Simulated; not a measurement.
# Zr2O8B2, r2SCAN: a self-consistent calculation at fixed positions

Program: an electronic-structure code (development build), plane waves with its own PAW datasets. The cell is a known structure type with other elements put in, then strained and with its atoms displaced. It was generated, and needn't be a real material.

## Input

Lengths are in Å, energies in eV and positions fractional. Keys for the starting density, mixing and convergence are left out.

```yaml
crystal:
  lattice:
    - [-3.052505, 3.381498, 2.989567]
    - [2.953138, -3.388711, 2.887499]
    - [3.025447, 3.361653, -2.997557]
  atoms:
    - { symbol: Zr, position: [0.997414, 0.995424, 0.005737] }
    - { symbol: Zr, position: [0.739545, 0.256514, 0.513993] }
    - { symbol: O, position: [0.510336, 0.350472, 0.179432] }
    - { symbol: O, position: [0.102459, 0.441507, 0.349775] }
    - { symbol: O, position: [0.180525, 0.339018, 0.828248] }
    - { symbol: O, position: [0.096284, 0.762531, 0.655562] }
    - { symbol: O, position: [0.236164, 0.906817, 0.334669] }
    - { symbol: O, position: [0.650107, 0.483695, 0.843133] }
    - { symbol: O, position: [0.558387, 0.899207, 0.660765] }
    - { symbol: O, position: [0.660792, 0.820072, 0.173694] }
    - { symbol: B, position: [0.508227, 0.501304, 0.002565] }
    - { symbol: B, position: [0.256147, 0.754142, 0.493661] }
kpoints:
  mp_grid: { grid: [4, 5, 4], shift: [0.0, 0.0, 0.5] }
magnetization:
  spin_polarized: false
scf:
  occupations: { method: fermi_dirac }
  lower_state_search: "off"
hamiltonian:
  pseudopotentials: { kind: paw }
  xc: r2scan
basis:
  ecutwfc: 500
```

## Result

- Free energy: -13260.0436 eV per cell, -1105.0036 eV per atom (its zero depends on the PAW datasets)
- Energy extrapolated to zero smearing: -13259.9145 eV per cell
- Valence electrons: 78
- k-points at the start of the run: 40
- Spin: not polarised

Electrons near each atom are the smooth valence density's integral over a sphere (radii in Å: Zr 1.40, O 0.95, B 1.15). The spheres may overlap, only waves up to 11 Å⁻¹ are summed, and the values aren't ionic charges.

| Atom | Electrons |
|---|---|
| Zr 1 | 9.92 |
| Zr 2 | 10.02 |
| O 3 | 5.78 |
| O 4 | 5.98 |
| O 5 | 5.75 |
| O 6 | 5.89 |
| O 7 | 5.86 |
| O 8 | 6.06 |
| O 9 | 5.87 |
| O 10 | 5.98 |
| B 11 | 6.42 |
| B 12 | 6.78 |

Long-wave Fourier components of the smooth valence density, as its integral over the cell times exp(-iG·r), in electrons:

| h k l | d, Å | Re | Im |
|---|---|---|---|
| 1 -1 0 | 4.492 | 0.42 | -1.45 |
| 0 0 1 | 4.453 | -1.42 | -0.10 |
| 0 1 -1 | 4.435 | 0.49 | 1.59 |
| 1 0 0 | 4.423 | 0.65 | 1.16 |
| 1 0 -1 | 4.265 | 2.03 | -0.27 |
| 0 1 0 | 4.117 | 1.04 | -0.88 |
| 1 -1 1 | 3.372 | 25.4 | -1.07 |
| 1 -1 -1 | 2.988 | 23.6 | 1.26 |
| 1 1 -1 | 2.937 | -0.47 | -0.49 |
| 2 -1 0 | 2.650 | -1.62 | 2.93 |
| 0 1 -2 | 2.639 | -3.01 | 4.34 |
| 1 -2 1 | 2.619 | -3.31 | -2.96 |
| 1 0 1 | 2.599 | -2.30 | 3.43 |
| 2 -1 -1 | 2.514 | -4.03 | -3.57 |

This state isn't known to be the ground state.
